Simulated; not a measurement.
# NiF6Pt, r2SCAN +U: a self-consistent calculation at fixed positions

Program: an electronic-structure code (development build), plane waves with its own PAW datasets. The cell matches entry 1536617 of the Crystallography Open Database, at 0.999 times its volume per atom.

## Input

Lengths are in Å, energies in eV and positions fractional. Keys for the starting density, mixing and convergence are left out.

```yaml
crystal:
  lattice:
    - [2.46418144, 1.4226974, 4.55848575]
    - [-2.46418144, 1.4226974, 4.55848575]
    - [0.0, -2.84539481, 4.55848575]
  atoms:
    - { symbol: Ni, position: [0.5, 0.5, 0.5] }
    - { symbol: F, position: [0.242, 0.627, 0.882] }
    - { symbol: F, position: [0.882, 0.242, 0.627] }
    - { symbol: F, position: [0.627, 0.882, 0.242] }
    - { symbol: F, position: [0.758, 0.373, 0.118] }
    - { symbol: F, position: [0.118, 0.758, 0.373] }
    - { symbol: F, position: [0.373, 0.118, 0.758] }
    - { symbol: Pt, position: [0.0, 0.0, 0.0] }
kpoints:
  mp_grid: { grid: [5, 5, 5], shift: [0.5, 0.5, 0.5] }
magnetization:
  spin_polarized: true
scf:
  occupations: { method: gaussian, width: 0.1776 }
hamiltonian:
  pseudopotentials: { kind: paw }
  xc: r2scan
  hubbard:
    projectors: all-electron-ortho-atomic
    sites: [{ species: Ni, l: d, u_eff: 4.01 }]
basis:
  ecutwfc: 500
```

## Result

- Free energy: -23237.1262 eV per cell, -2904.6408 eV per atom (its zero depends on the PAW datasets)
- Energy extrapolated to zero smearing: -23237.1262 eV per cell
- Valence electrons: 78
- k-points at the start of the run: 23
- Spin: collinear
- Total spin moment of the cell: about 2.0 μB

Electrons near each atom are the smooth valence density's integral over a sphere (radii in Å: Ni 1.38, F 0.96, Pt 1.40). The spheres may overlap, only waves up to 11 Å⁻¹ are summed, and the values aren't ionic charges. The spin moments are the program's own, from other spheres that don't overlap.

| Atom | Electrons | Spin moment, μB |
|---|---|---|
| Ni 1 | 17.78 | 1.75 |
| F 2 | 6.80 | 0.02 |
| F 3 | 6.80 | 0.02 |
| F 4 | 6.80 | 0.02 |
| F 5 | 6.80 | 0.02 |
| F 6 | 6.80 | 0.02 |
| F 7 | 6.80 | 0.02 |
| Pt 8 | 17.91 | 0.03 |

Eigenvalues of the Hubbard occupation matrices (spin up; spin down):

- Ni 1 3d: 0.99 0.99 1.00 1.00 1.00; 0.09 0.09 1.00 1.00 1.00

Long-wave Fourier components of the smooth valence density, as its integral over the cell times exp(-iG·r), in electrons:

| h k l | d, Å | Re | Im |
|---|---|---|---|
| 1 1 1 | 4.559 | -1.34 | 0.00 |
| 0 1 0 | 4.074 | -0.78 | 0.00 |
| 1 0 0 | 4.074 | -0.78 | 0.00 |
| 0 0 1 | 4.074 | -0.78 | 0.00 |
| 0 1 1 | 3.621 | 31.1 | 0.00 |
| 1 0 1 | 3.621 | 31.1 | 0.00 |
| 1 1 0 | 3.621 | 31.1 | 0.00 |
| 1 2 1 | 2.668 | 18.1 | 0.00 |
| 2 1 1 | 2.668 | 18.1 | 0.00 |
| 1 1 2 | 2.668 | 18.1 | 0.00 |
| 0 1 -1 | 2.464 | 7.11 | 0.00 |
| 1 0 -1 | 2.464 | 7.11 | 0.00 |
| 1 -1 0 | 2.464 | 7.11 | 0.00 |
| 1 2 2 | 2.303 | -4.42 | 0.00 |

This state isn't known to be the ground state.
